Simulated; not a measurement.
# Yb4Mg2S8, PBE: a self-consistent calculation at fixed positions

Program: an electronic-structure code (development build), plane waves with its own PAW datasets. The cell is strained, with displaced atoms. It was generated, and needn't be a real material.

## Input

Lengths are in Å, energies in eV and positions fractional. Keys for the starting density, mixing and convergence are left out.

```yaml
crystal:
  lattice:
    - [-0.001618, 5.532354, 5.524104]
    - [5.504758, 0.015238, 5.507248]
    - [5.449472, 5.460212, 0.070524]
  atoms:
    - { symbol: Yb, position: [0.614972, 0.615913, 0.63182] }
    - { symbol: Yb, position: [0.122149, 0.631593, 0.615702] }
    - { symbol: Yb, position: [0.609943, 0.62786, 0.149455] }
    - { symbol: Yb, position: [0.625075, 0.133969, 0.624321] }
    - { symbol: Mg, position: [0.002745, 0.014822, 0.998915] }
    - { symbol: Mg, position: [0.242889, 0.228535, 0.279311] }
    - { symbol: S, position: [0.37648, 0.369475, 0.377586] }
    - { symbol: S, position: [0.370095, 0.883872, 0.904954] }
    - { symbol: S, position: [0.353972, 0.394349, 0.867725] }
    - { symbol: S, position: [0.873878, 0.38684, 0.851633] }
    - { symbol: S, position: [0.871713, 0.392593, 0.371577] }
    - { symbol: S, position: [0.855865, 0.859651, 0.884796] }
    - { symbol: S, position: [0.361757, 0.869035, 0.385964] }
    - { symbol: S, position: [0.852528, 0.862375, 0.394506] }
kpoints:
  mp_grid: { grid: [3, 3, 3], shift: [0.0, 0.0, 0.5] }
magnetization:
  spin_polarized: false
scf:
  occupations: { method: fermi_dirac }
  lower_state_search: "off"
hamiltonian:
  pseudopotentials: { kind: paw }
  xc: pbe
basis:
  ecutwfc: 420
```

## Result

- Free energy: -66265.7703 eV per cell, -4733.2693 eV per atom (its zero depends on the PAW datasets)
- Energy extrapolated to zero smearing: -66265.3930 eV per cell
- Valence electrons: 164
- k-points at the start of the run: 14
- Spin: not polarised

Electrons near each atom are the smooth valence density's integral over a sphere (radii in Å: Yb 1.40, Mg 1.40, S 1.32). The spheres may overlap, only waves up to 11 Å⁻¹ are summed, and the values aren't ionic charges.

| Atom | Electrons |
|---|---|
| Yb 1 | 22.05 |
| Yb 2 | 22.06 |
| Yb 3 | 22.07 |
| Yb 4 | 21.99 |
| Mg 5 | 9.07 |
| Mg 6 | 9.18 |
| S 7 | 5.41 |
| S 8 | 5.37 |
| S 9 | 5.38 |
| S 10 | 5.40 |
| S 11 | 5.43 |
| S 12 | 5.38 |
| S 13 | 5.49 |
| S 14 | 5.39 |

Long-wave Fourier components of the smooth valence density, as its integral over the cell times exp(-iG·r), in electrons:

| h k l | d, Å | Re | Im |
|---|---|---|---|
| 1 0 0 | 6.365 | -23.3 | 19.3 |
| 1 1 1 | 6.362 | -24.9 | -20.6 |
| 0 1 0 | 6.339 | -22.7 | 21.5 |
| 0 0 1 | 6.254 | -26.3 | 19.6 |
| 1 0 1 | 5.488 | -0.35 | 1.08 |
| 1 1 0 | 5.480 | 3.27 | -2.46 |
| 0 1 1 | 5.478 | 6.26 | -0.79 |
| 2 1 1 | 3.909 | 15.6 | -2.61 |
| 1 -1 0 | 3.897 | 15.3 | -0.26 |
| 1 2 1 | 3.893 | 15.3 | -5.67 |
| 1 1 2 | 3.857 | 15.4 | 0.71 |
| 1 0 -1 | 3.855 | 15.8 | -1.76 |
| 0 1 -1 | 3.847 | 15.2 | 1.37 |
| 2 0 1 | 3.329 | 30.3 | 32.6 |

This state isn't known to be the ground state.
